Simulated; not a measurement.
# FeInTi, a composed functional: a self-consistent calculation at fixed positions

Program: an electronic-structure code (development build), plane waves with its own PAW datasets. The cell is a known structure type with other elements put in, then strained and with its atoms displaced. It was generated, and needn't be a real material.

## Input

Lengths are in Å, energies in eV and positions fractional. Keys for the starting density, mixing and convergence are left out.

```yaml
crystal:
  lattice:
    - [0.013307, 3.225846, 3.190057]
    - [3.203347, -0.00555, 3.208914]
    - [3.186953, 3.22831, 0.010844]
  atoms:
    - { symbol: Fe, position: [0.962464, 0.011534, 0.010248] }
    - { symbol: In, position: [0.492888, 0.535406, 0.484615] }
    - { symbol: Ti, position: [0.295713, 0.269592, 0.210432] }
kpoints:
  mp_grid: { grid: [5, 5, 5], shift: [0.5, 0.5, 0.0] }
magnetization:
  spin_polarized: false
scf:
  occupations: { method: fermi_dirac }
  lower_state_search: "off"
hamiltonian:
  pseudopotentials: { kind: paw }
  xc: { exchange: r2scan, correlation: pbe }
basis:
  ecutwfc: 500
```

## Result

- Free energy: -12597.6289 eV per cell, -4199.2096 eV per atom (its zero depends on the PAW datasets)
- Energy extrapolated to zero smearing: -12597.5762 eV per cell
- Valence electrons: 41
- k-points at the start of the run: 63
- Spin: not polarised

Electrons near each atom are the smooth valence density's integral over a sphere (radii in Å: Fe 1.40, In 1.40, Ti 1.40). The spheres may overlap, only waves up to 11 Å⁻¹ are summed, and the values aren't ionic charges.

| Atom | Electrons |
|---|---|
| Fe 1 | 15.30 |
| In 2 | 11.56 |
| Ti 3 | 10.79 |

Long-wave Fourier components of the smooth valence density, as its integral over the cell times exp(-iG·r), in electrons:

| h k l | d, Å | Re | Im |
|---|---|---|---|
| 0 1 0 | 3.715 | 2.98 | -7.22 |
| 1 1 1 | 3.707 | 5.13 | 10.2 |
| 0 0 1 | 3.690 | 5.89 | -9.73 |
| 1 0 0 | 3.686 | 1.06 | -5.33 |
| 1 0 1 | 3.230 | 12.0 | 3.50 |
| 1 1 0 | 3.194 | 12.5 | 3.63 |
| 0 1 1 | 3.188 | 12.0 | -3.60 |
| 0 1 -1 | 2.274 | 20.0 | -3.86 |
| 1 -1 0 | 2.270 | 19.8 | 3.44 |
| 2 1 1 | 2.268 | 19.5 | 0.49 |
| 1 1 2 | 2.268 | 20.6 | 0.90 |
| 1 2 1 | 2.267 | 20.1 | -2.99 |
| 1 0 -1 | 2.246 | 19.2 | -0.33 |
| 1 -1 1 | 1.947 | 4.02 | -4.23 |

This state isn't known to be the ground state.
